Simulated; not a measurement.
# Ca2Mn2P3F, a composed functional: a self-consistent calculation at fixed positions

Program: an electronic-structure code (development build), plane waves with its own PAW datasets. The cell is a crystal's, with a point defect. It was generated, and needn't be a real material.

## Input

Lengths are in Å, energies in eV and positions fractional. Keys for the starting density, mixing and convergence are left out.

```yaml
crystal:
  lattice:
    - [3.836275, 0.142881, 0.020094]
    - [0.142881, 3.991536, -0.009331]
    - [0.049477, -0.022974, 9.790877]
  atoms:
    - { symbol: Ca, position: [0.014112, 0.507622, 0.724155] }
    - { symbol: Ca, position: [0.495937, 0.00132, 0.277827] }
    - { symbol: Mn, position: [0.995717, 0.994989, 0.998333] }
    - { symbol: Mn, position: [0.492499, 0.500222, 0.000391] }
    - { symbol: P, position: [0.006291, 0.989178, 0.502214] }
    - { symbol: F, position: [0.508083, 0.50359, 0.499972] }
    - { symbol: P, position: [0.977262, 0.509995, 0.164283] }
    - { symbol: P, position: [0.49207, 0.017142, 0.830593] }
kpoints:
  mp_grid: { grid: [5, 5, 2], shift: [0.0, 0.0, 0.0] }
magnetization:
  spin_polarized: false
scf:
  occupations: { method: fermi_dirac }
  lower_state_search: "off"
hamiltonian:
  pseudopotentials: { kind: paw }
  xc: { exchange: { slater: 0.61, pbe: 0.39 }, correlation: pbe }
basis:
  ecutwfc: 420
```

## Result

- Free energy: -14228.7712 eV per cell, -1778.5964 eV per atom (its zero depends on the PAW datasets)
- Energy extrapolated to zero smearing: -14228.6141 eV per cell
- Valence electrons: 72
- k-points at the start of the run: 26
- Spin: not polarised

Electrons near each atom are the smooth valence density's integral over a sphere (radii in Å: Ca 1.40, Mn 1.40, P 1.39, F 0.96). The spheres may overlap, only waves up to 11 Å⁻¹ are summed, and the values aren't ionic charges.

| Atom | Electrons |
|---|---|
| Ca 1 | 8.48 |
| Ca 2 | 8.47 |
| Mn 3 | 14.41 |
| Mn 4 | 14.42 |
| P 5 | 3.98 |
| F 6 | 6.52 |
| P 7 | 4.48 |
| P 8 | 4.46 |

Long-wave Fourier components of the smooth valence density, as its integral over the cell times exp(-iG·r), in electrons:

| h k l | d, Å | Re | Im |
|---|---|---|---|
| 0 0 1 | 9.790 | 18.8 | 0.27 |
| 0 0 2 | 4.895 | 17.7 | 0.19 |
| 0 1 0 | 3.983 | -3.27 | 0.87 |
| 1 0 0 | 3.829 | -3.35 | -0.56 |
| 0 1 -1 | 3.696 | 3.26 | 8.28 |
| 0 1 1 | 3.683 | 3.29 | -8.29 |
| 1 0 1 | 3.578 | 4.44 | 8.40 |
| 1 0 -1 | 3.553 | 2.82 | -8.78 |
| 0 0 3 | 3.264 | 15.8 | 0.01 |
| 0 1 -2 | 3.098 | -4.26 | -6.72 |
| 0 1 2 | 3.082 | -3.49 | 7.52 |
| 1 0 2 | 3.031 | -3.55 | -5.91 |
| 1 0 -2 | 3.000 | -3.94 | 6.87 |
| 1 1 0 | 2.867 | 13.0 | 1.32 |

This state isn't known to be the ground state.
